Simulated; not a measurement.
# Sr2Ga6NH3, PBE: a self-consistent calculation at fixed positions

Program: an electronic-structure code (development build), plane waves with its own PAW datasets. The cell is a known structure type with other elements put in, then strained and with its atoms displaced. It was generated, and needn't be a real material.

## Input

Lengths are in Å, energies in eV and positions fractional. Keys for the starting density, mixing and convergence are left out.

```yaml
crystal:
  lattice:
    - [3.688785, 6.448975, -0.060363]
    - [-3.780011, 6.501644, -0.125747]
    - [0.035233, -0.057901, 4.027543]
  atoms:
    - { symbol: Sr, position: [0.654879, 0.66549, 0.005243] }
    - { symbol: Sr, position: [0.326112, 0.330045, 0.013604] }
    - { symbol: Ga, position: [0.95959, 0.21588, 0.965496] }
    - { symbol: Ga, position: [0.199417, 0.802821, 0.990608] }
    - { symbol: Ga, position: [0.814099, 0.98633, 0.965866] }
    - { symbol: "N", position: [0.983345, 9.3e-05, 0.014003] }
    - { symbol: Ga, position: [0.457683, 0.008248, 0.521001] }
    - { symbol: Ga, position: [0.994703, 0.538193, 0.492585] }
    - { symbol: Ga, position: [0.542743, 0.459778, 0.473298] }
    - { symbol: H, position: [0.324174, 0.988639, 0.508557] }
    - { symbol: H, position: [0.012996, 0.6779, 0.521723] }
    - { symbol: H, position: [0.690758, 0.318701, 0.510633] }
kpoints:
  mp_grid: { grid: [3, 3, 5], shift: [0.5, 0.0, 0.5] }
magnetization:
  spin_polarized: false
scf:
  occupations: { method: fermi_dirac }
  lower_state_search: "off"
hamiltonian:
  pseudopotentials: { kind: paw }
  xc: pbe
basis:
  ecutwfc: 420
```

## Result

- Free energy: -30191.4073 eV per cell, -2515.9506 eV per atom (its zero depends on the PAW datasets)
- Energy extrapolated to zero smearing: -30191.3093 eV per cell
- Valence electrons: 106
- k-points at the start of the run: 23
- Spin: not polarised

Electrons near each atom are the smooth valence density's integral over a sphere (radii in Å: Sr 1.40, Ga 1.40, N 1.02, H 0.66). The spheres may overlap, only waves up to 11 Å⁻¹ are summed, and the values aren't ionic charges.

| Atom | Electrons |
|---|---|
| Sr 1 | 8.25 |
| Sr 2 | 8.22 |
| Ga 3 | 13.09 |
| Ga 4 | 13.14 |
| Ga 5 | 14.16 |
| N 6 | 6.70 |
| Ga 7 | 12.57 |
| Ga 8 | 12.56 |
| Ga 9 | 12.59 |
| H 10 | 1.13 |
| H 11 | 1.03 |
| H 12 | 1.09 |

Long-wave Fourier components of the smooth valence density, as its integral over the cell times exp(-iG·r), in electrons:

| h k l | d, Å | Re | Im |
|---|---|---|---|
| 0 1 0 | 6.507 | 3.48 | -0.17 |
| 1 1 0 | 6.473 | 6.15 | 0.04 |
| 1 0 0 | 6.430 | 5.02 | 3.00 |
| 0 0 1 | 4.026 | 13.7 | 3.26 |
| 1 2 0 | 3.759 | 1.54 | 4.22 |
| 1 -1 0 | 3.734 | -0.17 | 1.15 |
| 2 1 0 | 3.714 | 5.69 | 2.92 |
| 0 1 -1 | 3.470 | 21.4 | -4.71 |
| 1 1 -1 | 3.463 | 24.2 | 0.90 |
| 1 0 1 | 3.413 | 21.6 | 4.62 |
| 1 0 -1 | 3.411 | 24.2 | -1.20 |
| 0 1 1 | 3.380 | 22.8 | 7.13 |
| 1 1 1 | 3.376 | 24.9 | 0.26 |
| 0 2 0 | 3.254 | 17.6 | 2.69 |

This state isn't known to be the ground state.
